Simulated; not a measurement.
# Lu2Cl2H4O4, r2SCAN: a self-consistent calculation at fixed positions

Program: an electronic-structure code (development build), plane waves with its own PAW datasets. The cell is a crystal's, with a point defect. It was generated, and needn't be a real material.

## Input

Lengths are in Å, energies in eV and positions fractional. Keys for the starting density, mixing and convergence are left out.

```yaml
crystal:
  lattice:
    - [6.057474, 0.1441, -0.038087]
    - [0.081869, 3.667283, 0.077167]
    - [-1.690864, 0.099752, 6.409032]
  atoms:
    - { symbol: Lu, position: [0.278749, 0.253661, 0.105284] }
    - { symbol: Lu, position: [0.726573, 0.758319, 0.895204] }
    - { symbol: Cl, position: [0.227513, 0.749592, 0.425217] }
    - { symbol: Cl, position: [0.779787, 0.257043, 0.573622] }
    - { symbol: H, position: [0.085, 0.773159, 0.913003] }
    - { symbol: O, position: [0.891598, 0.248998, 0.090457] }
    - { symbol: H, position: [0.130316, 0.72072, 0.767364] }
    - { symbol: O, position: [0.87306, 0.250177, 0.241279] }
    - { symbol: O, position: [0.531533, 0.755535, 0.15665] }
    - { symbol: O, position: [0.460771, 0.282358, 0.839227] }
    - { symbol: H, position: [0.646276, 0.759453, 0.294098] }
    - { symbol: H, position: [0.366539, 0.258857, 0.702087] }
kpoints:
  mp_grid: { grid: [3, 5, 3], shift: [0.5, 0.5, 0.5] }
magnetization:
  spin_polarized: false
scf:
  occupations: { method: cold, width: 0.0466 }
  lower_state_search: "off"
hamiltonian:
  pseudopotentials: { kind: paw }
  xc: r2scan
basis:
  ecutwfc: 500
```

## Result

- Free energy: -33994.5479 eV per cell, -2832.8790 eV per atom (its zero depends on the PAW datasets)
- Energy extrapolated to zero smearing: -33994.5479 eV per cell
- Valence electrons: 92
- k-points at the start of the run: 23
- Spin: not polarised

Electrons near each atom are the smooth valence density's integral over a sphere (radii in Å: Lu 1.40, Cl 1.28, H 0.66, O 0.95). The spheres may overlap, only waves up to 11 Å⁻¹ are summed, and the values aren't ionic charges.

| Atom | Electrons |
|---|---|
| Lu 1 | 22.80 |
| Lu 2 | 22.85 |
| Cl 3 | 6.23 |
| Cl 4 | 6.24 |
| H 5 | 0.68 |
| O 6 | 6.92 |
| H 7 | 0.55 |
| O 8 | 6.86 |
| O 9 | 5.90 |
| O 10 | 5.92 |
| H 11 | 0.97 |
| H 12 | 1.10 |

Long-wave Fourier components of the smooth valence density, as its integral over the cell times exp(-iG·r), in electrons:

| h k l | d, Å | Re | Im |
|---|---|---|---|
| 0 0 1 | 6.394 | 36.1 | -7.26 |
| 1 0 0 | 5.841 | -7.72 | 6.25 |
| 1 0 -1 | 5.018 | 12.7 | 7.19 |
| 1 0 1 | 3.840 | -26.4 | -1.81 |
| 0 1 0 | 3.662 | -0.50 | -8.19 |
| 0 1 1 | 3.238 | -17.1 | -3.51 |
| 0 0 2 | 3.197 | 5.90 | -3.73 |
| 1 1 0 | 3.183 | -22.6 | -3.76 |
| 1 0 -2 | 3.178 | 25.0 | 0.70 |
| 0 1 -1 | 3.120 | 17.4 | -2.77 |
| 1 -1 0 | 3.028 | 23.6 | 6.65 |
| 1 1 -1 | 2.978 | -20.4 | 2.63 |
| 2 0 -1 | 2.967 | -23.1 | 4.32 |
| 1 -1 -1 | 2.938 | 21.9 | -1.63 |

This state isn't known to be the ground state.
